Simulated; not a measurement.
# K2NaF6Mo, r2SCAN +U: a self-consistent calculation at fixed positions

Program: an electronic-structure code (development build), plane waves with its own PAW datasets. The cell is strained, with displaced atoms. It was generated, and needn't be a real material.

## Input

Lengths are in Å, energies in eV and positions fractional. Keys for the starting density, mixing and convergence are left out.

```yaml
crystal:
  lattice:
    - [0.101179, 4.082662, 4.157586]
    - [4.275946, -0.110971, 4.369737]
    - [4.12305, 4.141917, 0.041924]
  atoms:
    - { symbol: K, position: [0.249751, 0.252191, 0.25508] }
    - { symbol: K, position: [0.738493, 0.750421, 0.764174] }
    - { symbol: Na, position: [0.499703, 0.506992, 0.497586] }
    - { symbol: F, position: [0.763356, 0.224197, 0.249038] }
    - { symbol: F, position: [0.239984, 0.75696, 0.248717] }
    - { symbol: F, position: [0.229411, 0.76202, 0.757469] }
    - { symbol: F, position: [0.764454, 0.237981, 0.759349] }
    - { symbol: F, position: [0.237027, 0.241166, 0.763788] }
    - { symbol: F, position: [0.756616, 0.758252, 0.247076] }
    - { symbol: Mo, position: [0.998819, 0.006371, 0.995136] }
kpoints:
  mp_grid: { grid: [4, 4, 4], shift: [0.5, 0.5, 0.0] }
magnetization:
  spin_polarized: true
scf:
  occupations: { method: fermi_dirac }
hamiltonian:
  pseudopotentials: { kind: paw }
  xc: r2scan
  hubbard:
    projectors: all-electron-ortho-atomic
    sites:
      - { species: Mo, l: d, u_eff: 2.98 }
      - { species: F, l: p, u_eff: 0.0 }
    v: [{ species: [Mo, F], l: [d, p], v: 1.59, r_cut: 2.347 }]
basis:
  ecutwfc: 500
```

## Result

- Free energy: -14411.0730 eV per cell, -1441.1073 eV per atom (its zero depends on the PAW datasets)
- Energy extrapolated to zero smearing: -14411.0730 eV per cell
- Valence electrons: 83
- k-points at the start of the run: 32
- Spin: collinear
- Total spin moment of the cell: about 3.0 μB

Electrons near each atom are the smooth valence density's integral over a sphere (radii in Å: K 1.40, Na 1.40, F 0.96, Mo 1.40). The spheres may overlap, only waves up to 11 Å⁻¹ are summed, and the values aren't ionic charges. The spin moments are the program's own, from other spheres that don't overlap.

| Atom | Electrons | Spin moment, μB |
|---|---|---|
| K 1 | 7.81 | 0.00 |
| K 2 | 7.81 | 0.00 |
| Na 3 | 8.67 | 0.00 |
| F 4 | 6.79 | 0.06 |
| F 5 | 6.76 | 0.04 |
| F 6 | 6.78 | 0.05 |
| F 7 | 6.79 | 0.06 |
| F 8 | 6.77 | 0.05 |
| F 9 | 6.75 | 0.04 |
| Mo 10 | 13.07 | 1.54 |

Long-wave Fourier components of the smooth valence density, as the integral over the cell of the density times exp(-iG·r), in electrons:

| h k l | d, Å | Re | Im |
|---|---|---|---|
| 0 1 0 | 5.015 | 5.96 | 0.05 |
| 1 1 1 | 4.843 | 5.03 | 0.18 |
| 0 0 1 | 4.778 | 4.67 | 0.12 |
| 1 0 0 | 4.690 | 5.46 | 0.06 |
| 1 1 0 | 4.234 | 17.3 | -0.42 |
| 1 0 1 | 4.165 | 17.2 | 1.14 |
| 0 1 1 | 4.143 | 17.3 | -0.24 |
| 1 2 1 | 3.055 | 13.8 | -2.17 |
| 0 1 -1 | 3.030 | 13.5 | -0.57 |
| 1 -1 0 | 2.953 | 13.5 | 1.86 |
| 1 1 2 | 2.922 | 13.0 | -1.02 |
| 2 1 1 | 2.912 | 13.1 | 0.99 |
| 1 0 -1 | 2.876 | 12.9 | -0.25 |
| 1 2 0 | 2.620 | 0.84 | 0.17 |

This state isn't known to be the ground state.
